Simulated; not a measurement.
# As4Mn4Cr, r2SCAN: a self-consistent calculation at fixed positions

Program: an electronic-structure code (development build), plane waves with its own PAW datasets. The cell is a crystal's, with a point defect. It was generated, and needn't be a real material.

## Input

Lengths are in Å, energies in eV and positions fractional. Keys for the starting density, mixing and convergence are left out.

```yaml
crystal:
  lattice:
    - [6.039139, 0.025551, -0.17905]
    - [0.016395, 3.822487, -0.002794]
    - [-0.199191, -0.004843, 6.513861]
  atoms:
    - { symbol: As, position: [0.276881, 0.262059, 0.918544] }
    - { symbol: As, position: [0.226352, 0.759323, 0.42277] }
    - { symbol: As, position: [0.770062, 0.247559, 0.573141] }
    - { symbol: As, position: [0.724929, 0.747132, 0.083413] }
    - { symbol: Mn, position: [0.989513, 0.249266, 0.224433] }
    - { symbol: Mn, position: [0.499937, 0.7372, 0.720613] }
    - { symbol: Mn, position: [0.502675, 0.247553, 0.283575] }
    - { symbol: Mn, position: [0.003315, 0.742665, 0.777344] }
    - { symbol: Cr, position: [0.161613, 0.223185, 0.583219] }
kpoints:
  mp_grid: { grid: [3, 5, 3], shift: [0.5, 0.5, 0.0] }
magnetization:
  spin_polarized: false
scf:
  occupations: { method: gaussian, width: 0.0975 }
  lower_state_search: "off"
hamiltonian:
  pseudopotentials: { kind: paw }
  xc: r2scan
basis:
  ecutwfc: 500
```

## Result

- Free energy: -38451.3184 eV per cell, -4272.3687 eV per atom (its zero depends on the PAW datasets)
- Energy extrapolated to zero smearing: -38451.2879 eV per cell
- Valence electrons: 134
- k-points at the start of the run: 23
- Spin: not polarised

Electrons near each atom are the smooth valence density's integral over a sphere (radii in Å: As 1.40, Mn 1.40, Cr 1.40). The spheres may overlap, only waves up to 11 Å⁻¹ are summed, and the values aren't ionic charges.

| Atom | Electrons |
|---|---|
| As 1 | 14.24 |
| As 2 | 14.62 |
| As 3 | 14.24 |
| As 4 | 14.02 |
| Mn 5 | 14.36 |
| Mn 6 | 14.33 |
| Mn 7 | 14.31 |
| Mn 8 | 14.45 |
| Cr 9 | 14.32 |

Long-wave Fourier components of the smooth valence density, as its integral over the cell times exp(-iG·r), in electrons:

| h k l | d, Å | Re | Im |
|---|---|---|---|
| 0 0 1 | 6.505 | -12.4 | 5.93 |
| 1 0 0 | 6.031 | 5.88 | -9.71 |
| 1 0 -1 | 4.561 | -9.91 | 5.58 |
| 1 0 1 | 4.296 | 4.36 | 10.9 |
| 0 1 0 | 3.822 | 0.34 | -10.6 |
| 0 1 -1 | 3.297 | 15.0 | 10.3 |
| 0 1 1 | 3.294 | -21.0 | 7.79 |
| 0 0 2 | 3.252 | -12.5 | -7.65 |
| 1 1 0 | 3.241 | -5.59 | -6.02 |
| 1 -1 0 | 3.216 | 8.40 | 3.46 |
| 2 0 0 | 3.015 | -1.08 | -8.15 |
| 1 1 -1 | 2.940 | -30.3 | 9.69 |
| 1 0 -2 | 2.938 | -24.1 | 0.08 |
| 1 -1 -1 | 2.920 | 28.6 | -7.36 |

This state isn't known to be the ground state.
